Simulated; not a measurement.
# S4K2Cr2, r2SCAN +U: a self-consistent calculation at fixed positions

Program: an electronic-structure code (development build), plane waves with its own PAW datasets. The cell is a known structure type with other elements put in, at an estimated volume. It was generated, and needn't be a real material.

## Input

Lengths are in Å, energies in eV and positions fractional. Keys for the starting density, mixing and convergence are left out.

```yaml
crystal:
  lattice:
    - [1.62957721, 2.82250493, 0.0]
    - [-1.62957721, 2.82250493, 0.0]
    - [0.0, 0.0, 15.80373001]
  atoms:
    - { symbol: S, position: [0.3333, 0.3334, 0.153] }
    - { symbol: S, position: [0.6666, 0.6667, 0.653] }
    - { symbol: S, position: [0.3333, 0.3334, 0.347] }
    - { symbol: S, position: [0.6667, 0.6667, 0.847] }
    - { symbol: K, position: [0.0, 0.0, 0.0] }
    - { symbol: K, position: [0.0, 0.0, 0.5] }
    - { symbol: Cr, position: [0.0, 0.0, 0.25] }
    - { symbol: Cr, position: [0.0, 0.0, 0.75] }
kpoints:
  mp_grid: { grid: [6, 6, 2], shift: [0.0, 0.0, 0.5] }
magnetization:
  spin_polarized: true
scf:
  occupations: { method: fermi_dirac }
hamiltonian:
  pseudopotentials: { kind: paw }
  xc: r2scan
  hubbard:
    projectors: all-electron-ortho-atomic
    sites: [{ species: Cr, l: d, u_eff: 3.27 }]
basis:
  ecutwfc: 500
```

## Result

- Free energy: -13476.2819 eV per cell, -1684.5352 eV per atom (its zero depends on the PAW datasets)
- Energy extrapolated to zero smearing: -13476.2429 eV per cell
- Valence electrons: 70
- k-points at the start of the run: 21
- Spin: collinear
- Total spin moment of the cell: about 6.0 μB

Electrons near each atom are the smooth valence density's integral over a sphere (radii in Å: S 1.32, K 1.40, Cr 1.40). The spheres may overlap, only waves up to 11 Å⁻¹ are summed, and the values aren't ionic charges. The spin moments are the program's own, from other spheres that don't overlap.

| Atom | Electrons | Spin moment, μB |
|---|---|---|
| S 1 | 5.48 | -0.24 |
| S 2 | 5.48 | -0.24 |
| S 3 | 5.48 | -0.24 |
| S 4 | 5.48 | -0.24 |
| K 5 | 7.93 | 0.00 |
| K 6 | 7.93 | 0.00 |
| Cr 7 | 13.38 | 3.15 |
| Cr 8 | 13.38 | 3.15 |

Long-wave Fourier components of the smooth valence density, as the integral over the cell of the density times exp(-iG·r), in electrons:

| h k l | d, Å | Re | Im |
|---|---|---|---|
| 0 0 2 | 7.902 | -17.5 | 0.00 |
| 0 0 4 | 3.951 | 21.9 | 0.00 |
| 0 1 0 | 2.822 | 22.7 | 0.00 |
| 1 0 0 | 2.822 | 22.7 | 0.00 |
| 1 1 0 | 2.822 | 22.7 | 0.00 |
| 0 1 1 | 2.779 | -6.62 | 0.00 |
| 0 1 -1 | 2.779 | 6.62 | 0.00 |
| 1 0 1 | 2.779 | -6.62 | 0.00 |
| 1 0 -1 | 2.779 | 6.62 | 0.00 |
| 1 1 1 | 2.779 | 6.62 | 0.00 |
| 1 1 -1 | 2.779 | -6.62 | 0.00 |
| 0 1 2 | 2.658 | -6.82 | 0.00 |
| 0 1 -2 | 2.658 | -6.82 | 0.00 |
| 1 0 2 | 2.658 | -6.82 | 0.00 |

This state isn't known to be the ground state.
